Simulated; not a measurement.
# F6FeSn, r2SCAN: a self-consistent calculation at fixed positions

Program: an electronic-structure code (development build), plane waves with its own PAW datasets. The cell matches entry 1537432 of the Crystallography Open Database, at 1.004 times its volume per atom.

## Input

Lengths are in Å, energies in eV and positions fractional. Keys for the starting density, mixing and convergence are left out.

```yaml
crystal:
  lattice:
    - [5.276911, 0.0, 0.0]
    - [-2.638455, 4.569945, 0.0]
    - [-2.638455, 1.523315, 4.693817]
  atoms:
    - { symbol: F, position: [0.421, 0.981, 0.249] }
    - { symbol: F, position: [0.019, 0.191, 0.249] }
    - { symbol: F, position: [0.809, 0.579, 0.249] }
    - { symbol: F, position: [0.579, 0.019, 0.751] }
    - { symbol: F, position: [0.981, 0.809, 0.751] }
    - { symbol: F, position: [0.191, 0.421, 0.751] }
    - { symbol: Fe, position: [0.5, 0.5, 0.5] }
    - { symbol: Sn, position: [0.0, 0.0, 0.0] }
kpoints:
  mp_grid: { grid: [4, 4, 4], shift: [0.0, 0.0, 0.5] }
magnetization:
  spin_polarized: false
scf:
  occupations: { method: fermi_dirac }
  lower_state_search: "off"
hamiltonian:
  pseudopotentials: { kind: paw }
  xc: r2scan
basis:
  ecutwfc: 500
```

## Result

- Free energy: -15381.2409 eV per cell, -1922.6551 eV per atom (its zero depends on the PAW datasets)
- Energy extrapolated to zero smearing: -15381.2401 eV per cell
- Valence electrons: 72
- k-points at the start of the run: 12
- Spin: not polarised

Electrons near each atom are the smooth valence density's integral over a sphere (radii in Å: F 0.96, Fe 1.40, Sn 1.40). The spheres may overlap, only waves up to 11 Å⁻¹ are summed, and the values aren't ionic charges.

| Atom | Electrons |
|---|---|
| F 1 | 6.70 |
| F 2 | 6.70 |
| F 3 | 6.70 |
| F 4 | 6.70 |
| F 5 | 6.70 |
| F 6 | 6.70 |
| Fe 7 | 14.48 |
| Sn 8 | 12.59 |

Long-wave Fourier components of the smooth valence density, as its integral over the cell times exp(-iG·r), in electrons:

| h k l | d, Å | Re | Im |
|---|---|---|---|
| 0 0 1 | 4.694 | -2.65 | 0.00 |
| 0 1 0 | 4.347 | 3.04 | 0.00 |
| 1 -1 -1 | 4.347 | 3.04 | 0.00 |
| 1 0 0 | 4.347 | 3.04 | 0.00 |
| 0 1 1 | 3.833 | 17.8 | 0.00 |
| 1 0 -1 | 3.833 | 17.8 | 0.00 |
| 1 -1 0 | 3.833 | 17.8 | 0.00 |
| 0 1 -1 | 2.789 | 21.9 | 0.00 |
| 1 0 1 | 2.789 | 21.9 | 0.00 |
| 1 -1 -2 | 2.789 | 21.9 | 0.00 |
| 1 1 0 | 2.639 | 4.19 | 0.00 |
| 1 -2 -1 | 2.639 | 4.19 | 0.00 |
| 2 -1 -1 | 2.639 | 4.19 | 0.00 |
| 0 1 2 | 2.398 | -7.86 | 0.00 |

This state isn't known to be the ground state.
